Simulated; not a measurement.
# Au2Pb4, a composed functional: a self-consistent calculation at fixed positions

Program: an electronic-structure code (development build), plane waves with its own PAW datasets. The cell is strained, with displaced atoms. It was generated, and needn't be a real material.

## Input

Lengths are in Å, energies in eV and positions fractional. Keys for the starting density, mixing and convergence are left out.

```yaml
crystal:
  lattice:
    - [0.077618, 0.123091, 5.645672]
    - [3.548675, -3.471768, 2.793388]
    - [3.496235, 3.496945, -2.692859]
  atoms:
    - { symbol: Au, position: [0.239266, 0.001151, 0.990697] }
    - { symbol: Au, position: [0.778167, 0.978273, 0.981804] }
    - { symbol: Pb, position: [0.683495, 0.469681, 0.86061] }
    - { symbol: Pb, position: [0.144366, 0.135456, 0.504633] }
    - { symbol: Pb, position: [0.30624, 0.519428, 0.149102] }
    - { symbol: Pb, position: [0.858753, 0.842115, 0.512786] }
kpoints:
  mp_grid: { grid: [3, 2, 2], shift: [0, 0, 0] }
magnetization:
  spin_polarized: false
scf:
  occupations: { method: fermi_dirac }
hamiltonian:
  pseudopotentials: { kind: paw }
  xc:
    exchange: pbe
    correlation: pbe
    exx: { coeff: 0.265, omega: 0.112 }
basis:
  ecutwfc: 420
```

## Result

The hybrid ran on the mesh above. Its free energy and density were then corrected to a 4×4×4 mesh, by adding the change that a PBE run showed between the two meshes.

- Free energy: -73944.8902 eV per cell, -12324.1484 eV per atom (its zero depends on the PAW datasets)
- Valence electrons: 94
- k-points at the start of the run: 8
- Spin: not polarised

Electrons near each atom are the smooth valence density's integral over a sphere (radii in Å: Au 1.40, Pb 1.40). The spheres may overlap, only waves up to 11 Å⁻¹ are summed, and the values aren't ionic charges.

| Atom | Electrons |
|---|---|
| Au 1 | 18.05 |
| Au 2 | 18.06 |
| Pb 3 | 12.08 |
| Pb 4 | 12.09 |
| Pb 5 | 12.07 |
| Pb 6 | 12.10 |

Long-wave Fourier components of the smooth valence density, as its integral over the cell times exp(-iG·r), in electrons:

| h k l | d, Å | Re | Im |
|---|---|---|---|
| 0 0 1 | 5.011 | 23.2 | 3.50 |
| 0 1 0 | 4.980 | 23.1 | 2.22 |
| 1 0 0 | 4.511 | 8.76 | -0.57 |
| 1 1 0 | 4.463 | 6.99 | 0.41 |
| 1 0 -1 | 4.344 | 2.28 | -0.55 |
| 1 1 -1 | 4.321 | 0.59 | -0.25 |
| 0 1 -1 | 3.543 | 3.88 | -2.68 |
| 0 1 1 | 3.521 | 6.88 | 3.78 |
| 1 0 1 | 2.829 | -20.4 | 0.62 |
| 2 1 -1 | 2.820 | 5.06 | 6.00 |
| 1 1 1 | 2.812 | 17.5 | 0.57 |
| 1 -1 0 | 2.787 | 21.2 | -1.63 |
| 1 2 0 | 2.753 | -21.5 | -2.54 |
| 1 -1 -1 | 2.741 | -17.4 | -0.87 |

This state isn't known to be the ground state.
